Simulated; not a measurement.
# PrMn2Si2, PBE +U: a self-consistent calculation at fixed positions

Program: an electronic-structure code (development build), plane waves with its own PAW datasets. The cell matches entry 1008544 of the Crystallography Open Database, at 1.049 times its volume per atom.

## Input

Lengths are in Å, energies in eV and positions fractional. Keys for the starting density, mixing and convergence are left out.

```yaml
crystal:
  lattice:
    - [-2.04245023, 2.04245023, 5.35914552]
    - [2.04245023, -2.04245023, 5.35914552]
    - [2.04245023, 2.04245023, -5.35914552]
  atoms:
    - { symbol: Pr, position: [0.0, 0.0, 0.0] }
    - { symbol: Mn, position: [0.75, 0.25, 0.5] }
    - { symbol: Mn, position: [0.25, 0.75, 0.5] }
    - { symbol: Si, position: [0.3799, 0.3799, 0.0] }
    - { symbol: Si, position: [0.6201, 0.6201, 0.0] }
kpoints:
  mp_grid: { grid: [5, 5, 6], shift: [0.0, 0.0, 0.5] }
magnetization:
  spin_polarized: true
scf:
  occupations: { method: fermi_dirac }
hamiltonian:
  pseudopotentials: { kind: paw }
  xc: pbe
  hubbard:
    projectors: all-electron-ortho-atomic
    sites: [{ species: Pr, l: f, u_eff: 4.52 }]
basis:
  ecutwfc: 420
```

## Result

- Free energy: -16005.8740 eV per cell, -3201.1748 eV per atom (its zero depends on the PAW datasets)
- Energy extrapolated to zero smearing: -16005.8189 eV per cell
- Valence electrons: 51
- k-points at the start of the run: 45
- Spin: collinear
- Total spin moment of the cell: about 2.1 μB

Electrons near each atom are the smooth valence density's integral over a sphere (radii in Å: Pr 1.40, Mn 1.40, Si 1.40). The spheres may overlap, only waves up to 11 Å⁻¹ are summed, and the values aren't ionic charges. The spin moments are the program's own, from other spheres that don't overlap.

| Atom | Electrons | Spin moment, μB |
|---|---|---|
| Pr 1 | 10.38 | -2.06 |
| Mn 2 | 14.51 | 2.17 |
| Mn 3 | 14.51 | 2.17 |
| Si 4 | 3.55 | -0.09 |
| Si 5 | 3.55 | -0.09 |

Eigenvalues of the Hubbard occupation matrices (spin up; spin down):

- Pr 1 4f: 0.01 0.01 0.01 0.01 0.01 0.01 0.01; 0.01 0.01 0.01 0.01 0.01 0.99 0.99

Long-wave Fourier components of the smooth valence density, as its integral over the cell times exp(-iG·r), in electrons:

| h k l | d, Å | Re | Im |
|---|---|---|---|
| 1 1 -1 | 5.359 | -16.5 | 0.00 |
| 0 1 0 | 3.817 | 4.76 | 0.00 |
| 0 1 -1 | 3.817 | 4.76 | 0.00 |
| 1 0 0 | 3.817 | 4.76 | 0.00 |
| 1 0 -1 | 3.817 | 4.76 | 0.00 |
| 0 0 1 | 2.889 | -13.1 | 0.00 |
| 1 -1 0 | 2.889 | -13.1 | 0.00 |
| 1 2 -2 | 2.689 | 5.64 | 0.00 |
| 1 2 -1 | 2.689 | 5.64 | 0.00 |
| 2 1 -2 | 2.689 | 5.64 | 0.00 |
| 2 1 -1 | 2.689 | 5.64 | 0.00 |
| 2 2 -2 | 2.680 | 22.3 | 0.00 |
| 0 2 -1 | 2.543 | 22.7 | 0.00 |
| 1 1 0 | 2.543 | 22.8 | 0.00 |

This state isn't known to be the ground state. An open f shell has many self-consistent states, and a run often ends in a higher one.
